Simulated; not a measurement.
# I4S4Nd4, PBE +U: a self-consistent calculation at fixed positions

Program: an electronic-structure code (development build), plane waves with its own PAW datasets. The cell is a known structure type with other elements put in, at an estimated volume. It was generated, and needn't be a real material.

## Input

Lengths are in Å, energies in eV and positions fractional. Keys for the starting density, mixing and convergence are left out.

```yaml
crystal:
  lattice:
    - [9.12468868, 0.0, 0.0]
    - [-2.28117167, 3.95111029, 0.0]
    - [0.0, -2.63407051, 10.95029819]
  atoms:
    - { symbol: I, position: [0.05795, 0.2318, 0.3477] }
    - { symbol: I, position: [0.55795, 0.2318, 0.3477] }
    - { symbol: I, position: [0.44205, 0.7682, 0.6523] }
    - { symbol: I, position: [0.94205, 0.7682, 0.6523] }
    - { symbol: S, position: [0.15085, 0.6034, 0.9051] }
    - { symbol: S, position: [0.65085, 0.6034, 0.9051] }
    - { symbol: S, position: [0.34915, 0.3966, 0.0949] }
    - { symbol: S, position: [0.84915, 0.3966, 0.0949] }
    - { symbol: Nd, position: [0.19425, 0.777, 0.1655] }
    - { symbol: Nd, position: [0.69425, 0.777, 0.1655] }
    - { symbol: Nd, position: [0.30575, 0.223, 0.8345] }
    - { symbol: Nd, position: [0.80575, 0.223, 0.8345] }
kpoints:
  mp_grid: { grid: [3, 5, 2], shift: [0.0, 0.5, 0.5] }
magnetization:
  spin_polarized: true
scf:
  occupations: { method: fermi_dirac, width: 0.0249 }
hamiltonian:
  pseudopotentials: { kind: paw }
  xc: pbe
  hubbard:
    projectors: all-electron-ortho-atomic
    sites: [{ species: Nd, l: f, u_eff: 3.99 }]
basis:
  ecutwfc: 420
```

## Result

- Free energy: -63003.4358 eV per cell, -5250.2863 eV per atom (its zero depends on the PAW datasets)
- Energy extrapolated to zero smearing: -63003.4358 eV per cell
- Valence electrons: 148
- k-points at the start of the run: 15
- Spin: collinear
- Total spin moment of the cell: about 12.0 μB

Electrons near each atom are the smooth valence density's integral over a sphere (radii in Å: I 1.40, S 1.32, Nd 1.40). The spheres may overlap, only waves up to 11 Å⁻¹ are summed, and the values aren't ionic charges. The spin moments are the program's own, from other spheres that don't overlap.

| Atom | Electrons | Spin moment, μB |
|---|---|---|
| I 1 | 15.13 | -0.02 |
| I 2 | 15.13 | -0.02 |
| I 3 | 15.13 | -0.02 |
| I 4 | 15.13 | -0.02 |
| S 5 | 5.46 | -0.04 |
| S 6 | 5.46 | -0.04 |
| S 7 | 5.46 | -0.04 |
| S 8 | 5.46 | -0.04 |
| Nd 9 | 11.43 | 2.98 |
| Nd 10 | 11.43 | 2.98 |
| Nd 11 | 11.43 | 2.98 |
| Nd 12 | 11.43 | 2.98 |

Long-wave Fourier components of the smooth valence density, as its integral over the cell times exp(-iG·r), in electrons:

| h k l | d, Å | Re | Im |
|---|---|---|---|
| 0 0 1 | 10.950 | 7.59 | 0.00 |
| 0 0 2 | 5.475 | -32.7 | 0.00 |
| 0 1 -1 | 3.923 | 5.77 | 0.00 |
| 2 -1 0 | 3.923 | 5.77 | 0.00 |
| 2 0 0 | 3.923 | 5.77 | 0.00 |
| 0 1 0 | 3.841 | -0.92 | 0.00 |
| 2 -1 1 | 3.841 | -0.92 | 0.00 |
| 2 0 -1 | 3.841 | -0.92 | 0.00 |
| 0 0 3 | 3.650 | 10.1 | 0.00 |
| 0 1 -2 | 3.561 | -70.9 | 0.00 |
| 2 -1 -1 | 3.561 | -70.9 | 0.00 |
| 2 0 1 | 3.561 | -70.9 | 0.00 |
| 2 -1 2 | 3.386 | -24.5 | 0.00 |
| 0 1 1 | 3.386 | -24.5 | 0.00 |

This state isn't known to be the ground state. An open f shell has many self-consistent states, and a run often ends in a higher one.
